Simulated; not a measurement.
# Se4HgIn2, PBE: a self-consistent calculation at fixed positions

Program: an electronic-structure code (development build), plane waves with its own PAW datasets. The cell is disordered. It was generated, and needn't be a real material.

## Input

Lengths are in Å, energies in eV and positions fractional. Keys for the starting density, mixing and convergence are left out.

```yaml
crystal:
  lattice:
    - [5.968706, -0.139516, 0.242088]
    - [1.063209, 5.750988, 0.281896]
    - [-0.288115, 0.659745, 6.28863]
  atoms:
    - { symbol: Se, position: [0.002093, 0.225716, 0.40703] }
    - { symbol: Se, position: [0.515716, 0.815878, 0.903984] }
    - { symbol: Se, position: [0.221529, 0.284916, 0.972489] }
    - { symbol: Se, position: [0.725834, 0.260302, 0.898784] }
    - { symbol: Hg, position: [0.375154, 0.514491, 0.53326] }
    - { symbol: In, position: [0.013243, 0.76571, 0.139557] }
    - { symbol: In, position: [0.543795, 0.011725, 0.365016] }
kpoints:
  mp_grid: { grid: [3, 3, 3], shift: [0.5, 0.5, 0.5] }
magnetization:
  spin_polarized: false
scf:
  occupations: { method: fermi_dirac }
  lower_state_search: "off"
hamiltonian:
  pseudopotentials: { kind: paw }
  xc: pbe
basis:
  ecutwfc: 420
```

## Result

- Free energy: -46884.1392 eV per cell, -6697.7342 eV per atom (its zero depends on the PAW datasets)
- Energy extrapolated to zero smearing: -46884.0503 eV per cell
- Valence electrons: 110
- k-points at the start of the run: 14
- Spin: not polarised

Electrons near each atom are the smooth valence density's integral over a sphere (radii in Å: Se 1.40, Hg 1.40, In 1.40). The spheres may overlap, only waves up to 11 Å⁻¹ are summed, and the values aren't ionic charges.

| Atom | Electrons |
|---|---|
| Se 1 | 14.67 |
| Se 2 | 14.66 |
| Se 3 | 14.67 |
| Se 4 | 14.63 |
| Hg 5 | 18.46 |
| In 6 | 11.20 |
| In 7 | 11.21 |

Long-wave Fourier components of the smooth valence density, as the integral over the cell of the density times exp(-iG·r), in electrons:

| h k l | d, Å | Re | Im |
|---|---|---|---|
| 0 0 1 | 6.263 | 8.06 | -1.95 |
| 1 0 0 | 5.895 | -11.5 | -8.98 |
| 0 1 0 | 5.718 | -1.56 | -17.4 |
| 0 1 1 | 4.565 | 11.6 | -7.56 |
| 1 1 0 | 4.487 | 0.20 | 0.16 |
| 1 0 -1 | 4.361 | 4.86 | 25.7 |
| 1 0 1 | 4.227 | -0.46 | -10.4 |
| 0 1 -1 | 3.947 | 6.01 | 12.4 |
| 1 1 1 | 3.813 | -7.41 | 5.29 |
| 1 -1 0 | 3.806 | -1.67 | 30.2 |
| 1 1 -1 | 3.501 | -18.1 | -10.4 |
| 1 -1 -1 | 3.435 | 0.23 | -14.6 |
| 0 0 2 | 3.131 | 31.4 | 29.7 |
| 1 -1 1 | 3.096 | -12.0 | -14.0 |

This state isn't known to be the ground state.
